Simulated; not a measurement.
# Ca8In4, r2SCAN: a self-consistent calculation at fixed positions

Program: an electronic-structure code (development build), plane waves with its own PAW datasets. The cell is strained, with displaced atoms. It was generated, and needn't be a real material.

## Input

Lengths are in Å, energies in eV and positions fractional. Keys for the starting density, mixing and convergence are left out.

```yaml
crystal:
  lattice:
    - [7.20254, 0.001813, 0.0033]
    - [0.001338, 5.322613, 0.000633]
    - [0.004531, 0.001177, 9.906531]
  atoms:
    - { symbol: Ca, position: [0.059812, 0.25012, 0.726057] }
    - { symbol: Ca, position: [0.467667, 0.815792, 0.205548] }
    - { symbol: Ca, position: [0.551302, 0.269161, 0.791716] }
    - { symbol: Ca, position: [0.971848, 0.782958, 0.286035] }
    - { symbol: In, position: [0.224439, 0.254821, 0.350515] }
    - { symbol: In, position: [0.255401, 0.797252, 0.873133] }
    - { symbol: In, position: [0.74243, 0.284587, 0.120508] }
    - { symbol: In, position: [0.815218, 0.749726, 0.609937] }
    - { symbol: Ca, position: [0.20655, 0.211709, 0.044608] }
    - { symbol: Ca, position: [0.316071, 0.724892, 0.607219] }
    - { symbol: Ca, position: [0.669346, 0.24997, 0.453446] }
    - { symbol: Ca, position: [0.847611, 0.773565, 0.912136] }
kpoints:
  mp_grid: { grid: [3, 4, 2], shift: [0.0, 0.5, 0.5] }
magnetization:
  spin_polarized: false
scf:
  occupations: { method: fermi_dirac, width: 0.1334 }
  lower_state_search: "off"
hamiltonian:
  pseudopotentials: { kind: paw }
  xc: r2scan
basis:
  ecutwfc: 500
```

## Result

- Free energy: -37024.5170 eV per cell, -3085.3764 eV per atom (its zero depends on the PAW datasets)
- Energy extrapolated to zero smearing: -37024.2807 eV per cell
- Valence electrons: 132
- k-points at the start of the run: 12
- Spin: not polarised

Electrons near each atom are the smooth valence density's integral over a sphere (radii in Å: Ca 1.40, In 1.40). The spheres may overlap, only waves up to 11 Å⁻¹ are summed, and the values aren't ionic charges.

| Atom | Electrons |
|---|---|
| Ca 1 | 8.42 |
| Ca 2 | 8.36 |
| Ca 3 | 8.38 |
| Ca 4 | 8.36 |
| In 5 | 11.47 |
| In 6 | 11.68 |
| In 7 | 11.45 |
| In 8 | 11.51 |
| Ca 9 | 8.49 |
| Ca 10 | 8.45 |
| Ca 11 | 8.37 |
| Ca 12 | 8.44 |

Long-wave Fourier components of the smooth valence density, as its integral over the cell times exp(-iG·r), in electrons:

| h k l | d, Å | Re | Im |
|---|---|---|---|
| 0 0 1 | 9.906 | 2.98 | 3.87 |
| 1 0 0 | 7.202 | 5.14 | -3.13 |
| 1 0 1 | 5.828 | 1.80 | -1.31 |
| 1 0 -1 | 5.823 | -1.33 | -5.95 |
| 0 1 0 | 5.323 | 6.18 | -0.86 |
| 0 0 2 | 4.953 | -10.2 | 0.06 |
| 0 1 1 | 4.689 | -8.61 | -4.09 |
| 0 1 -1 | 4.688 | 17.7 | -0.15 |
| 1 1 0 | 4.282 | 1.14 | 0.76 |
| 1 -1 0 | 4.280 | 0.70 | -10.9 |
| 1 0 2 | 4.083 | 14.9 | 9.09 |
| 1 0 -2 | 4.080 | -16.2 | 3.78 |
| 1 1 1 | 3.931 | 2.02 | -2.31 |
| 1 1 -1 | 3.929 | 8.06 | -12.2 |

This state isn't known to be the ground state.
